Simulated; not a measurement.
# Hg2La2Cs2Se6, r2SCAN: a self-consistent calculation at fixed positions

Program: an electronic-structure code (development build), plane waves with its own PAW datasets. The cell is strained, with displaced atoms. It was generated, and needn't be a real material.

## Input

Lengths are in Å, energies in eV and positions fractional. Keys for the starting density, mixing and convergence are left out.

```yaml
crystal:
  lattice:
    - [4.507926, 0.046285, 0.016169]
    - [2.171244, -7.861729, 0.041963]
    - [-0.04191, 0.049135, -11.35567]
  atoms:
    - { symbol: Hg, position: [0.473184, 0.073988, 0.746761] }
    - { symbol: Hg, position: [0.55706, 0.913509, 0.254538] }
    - { symbol: La, position: [0.995506, 0.989518, 0.005884] }
    - { symbol: La, position: [0.983196, 0.998261, 0.505139] }
    - { symbol: Cs, position: [0.723971, 0.507625, 0.747532] }
    - { symbol: Cs, position: [0.255595, 0.484992, 0.235925] }
    - { symbol: Se, position: [0.362957, 0.244634, 0.948977] }
    - { symbol: Se, position: [0.629504, 0.761867, 0.44649] }
    - { symbol: Se, position: [0.608862, 0.750026, 0.057988] }
    - { symbol: Se, position: [0.386869, 0.248784, 0.549382] }
    - { symbol: Se, position: [0.07637, 0.866537, 0.745301] }
    - { symbol: Se, position: [0.933463, 0.138529, 0.245531] }
kpoints:
  mp_grid: { grid: [4, 3, 2], shift: [0.5, 0.5, 0.5] }
magnetization:
  spin_polarized: false
scf:
  occupations: { method: fermi_dirac }
  lower_state_search: "off"
hamiltonian:
  pseudopotentials: { kind: paw }
  xc: r2scan
basis:
  ecutwfc: 500
```

## Result

- Free energy: -84443.5489 eV per cell, -7036.9624 eV per atom (its zero depends on the PAW datasets)
- Energy extrapolated to zero smearing: -84443.5489 eV per cell
- Valence electrons: 176
- k-points at the start of the run: 12
- Spin: not polarised

Electrons near each atom are the smooth valence density's integral over a sphere (radii in Å: Hg 1.40, La 1.40, Cs 1.40, Se 1.40). The spheres may overlap, only waves up to 11 Å⁻¹ are summed, and the values aren't ionic charges.

| Atom | Electrons |
|---|---|
| Hg 1 | 18.60 |
| Hg 2 | 18.65 |
| La 3 | 8.13 |
| La 4 | 8.15 |
| Cs 5 | 6.69 |
| Cs 6 | 6.68 |
| Se 7 | 15.04 |
| Se 8 | 15.13 |
| Se 9 | 15.12 |
| Se 10 | 15.06 |
| Se 11 | 15.09 |
| Se 12 | 15.06 |

Long-wave Fourier components of the smooth valence density, as its integral over the cell times exp(-iG·r), in electrons:

| h k l | d, Å | Re | Im |
|---|---|---|---|
| 0 0 1 | 11.355 | -0.57 | -1.05 |
| 0 1 0 | 7.883 | 57.3 | 1.21 |
| 0 1 -1 | 6.502 | -15.3 | -1.16 |
| 0 1 1 | 6.449 | 11.4 | 0.36 |
| 0 0 2 | 5.678 | -14.8 | -4.15 |
| 0 1 -2 | 4.626 | -20.5 | -1.43 |
| 0 1 2 | 4.588 | -20.4 | -1.09 |
| 1 0 0 | 4.357 | -32.7 | 2.26 |
| 1 1 0 | 4.310 | -30.8 | 1.58 |
| 1 0 -1 | 4.075 | -20.2 | -2.35 |
| 1 0 1 | 4.062 | 22.3 | -4.14 |
| 1 1 -1 | 4.042 | 20.7 | -5.30 |
| 1 1 1 | 4.017 | -18.6 | -1.13 |
| 0 2 0 | 3.942 | -17.7 | 3.49 |

This state isn't known to be the ground state.
